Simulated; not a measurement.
# Cl6PdCd, r2SCAN: a self-consistent calculation at fixed positions

Program: an electronic-structure code (development build), plane waves with its own PAW datasets. The cell is a known structure type with other elements put in, at an estimated volume. It was generated, and needn't be a real material.

## Input

Lengths are in Å, energies in eV and positions fractional. Keys for the starting density, mixing and convergence are left out.

```yaml
crystal:
  lattice:
    - [3.180069, 5.508034, 0.0]
    - [-3.180069, 5.508034, 0.0]
    - [0.0, -3.672023, 5.863315]
  atoms:
    - { symbol: Cl, position: [0.244, 0.624, 0.775] }
    - { symbol: Cl, position: [0.907, 0.244, 0.775] }
    - { symbol: Cl, position: [0.624, 0.907, 0.775] }
    - { symbol: Cl, position: [0.756, 0.376, 0.225] }
    - { symbol: Cl, position: [0.093, 0.756, 0.225] }
    - { symbol: Cl, position: [0.376, 0.093, 0.225] }
    - { symbol: Pd, position: [0.0, 0.0, 0.0] }
    - { symbol: Cd, position: [0.5, 0.5, 0.5] }
kpoints:
  mp_grid: { grid: [4, 4, 3], shift: [0.0, 0.0, 0.5] }
magnetization:
  spin_polarized: false
scf:
  occupations: { method: fermi_dirac }
  lower_state_search: "off"
hamiltonian:
  pseudopotentials: { kind: paw }
  xc: r2scan
basis:
  ecutwfc: 500
```

## Result

- Free energy: -21761.0554 eV per cell, -2720.1319 eV per atom (its zero depends on the PAW datasets)
- Energy extrapolated to zero smearing: -21761.0522 eV per cell
- Valence electrons: 80
- k-points at the start of the run: 26
- Spin: not polarised

Electrons near each atom are the smooth valence density's integral over a sphere (radii in Å: Cl 1.28, Pd 1.40, Cd 1.40). The spheres may overlap, only waves up to 11 Å⁻¹ are summed, and the values aren't ionic charges.

| Atom | Electrons |
|---|---|
| Cl 1 | 6.16 |
| Cl 2 | 6.16 |
| Cl 3 | 6.16 |
| Cl 4 | 6.16 |
| Cl 5 | 6.16 |
| Cl 6 | 6.16 |
| Pd 7 | 17.26 |
| Cd 8 | 18.48 |

Long-wave Fourier components of the smooth valence density, as its integral over the cell times exp(-iG·r), in electrons:

| h k l | d, Å | Re | Im |
|---|---|---|---|
| 0 0 1 | 5.863 | 3.61 | 0.00 |
| 0 1 0 | 5.256 | -0.11 | 0.00 |
| 1 0 0 | 5.256 | -0.11 | 0.00 |
| 1 1 -1 | 5.256 | -0.11 | 0.00 |
| 0 1 -1 | 4.668 | 33.8 | 0.00 |
| 1 0 -1 | 4.668 | 33.8 | 0.00 |
| 1 1 0 | 4.668 | 33.8 | 0.00 |
| 0 1 1 | 3.437 | 25.0 | 0.00 |
| 1 0 1 | 3.437 | 25.0 | 0.00 |
| 1 1 -2 | 3.437 | 25.0 | 0.00 |
| 1 2 -1 | 3.180 | 15.0 | 0.00 |
| 1 -1 0 | 3.180 | 15.0 | 0.00 |
| 2 1 -1 | 3.180 | 15.0 | 0.00 |
| 0 1 -2 | 2.965 | -2.54 | 0.00 |

This state isn't known to be the ground state.
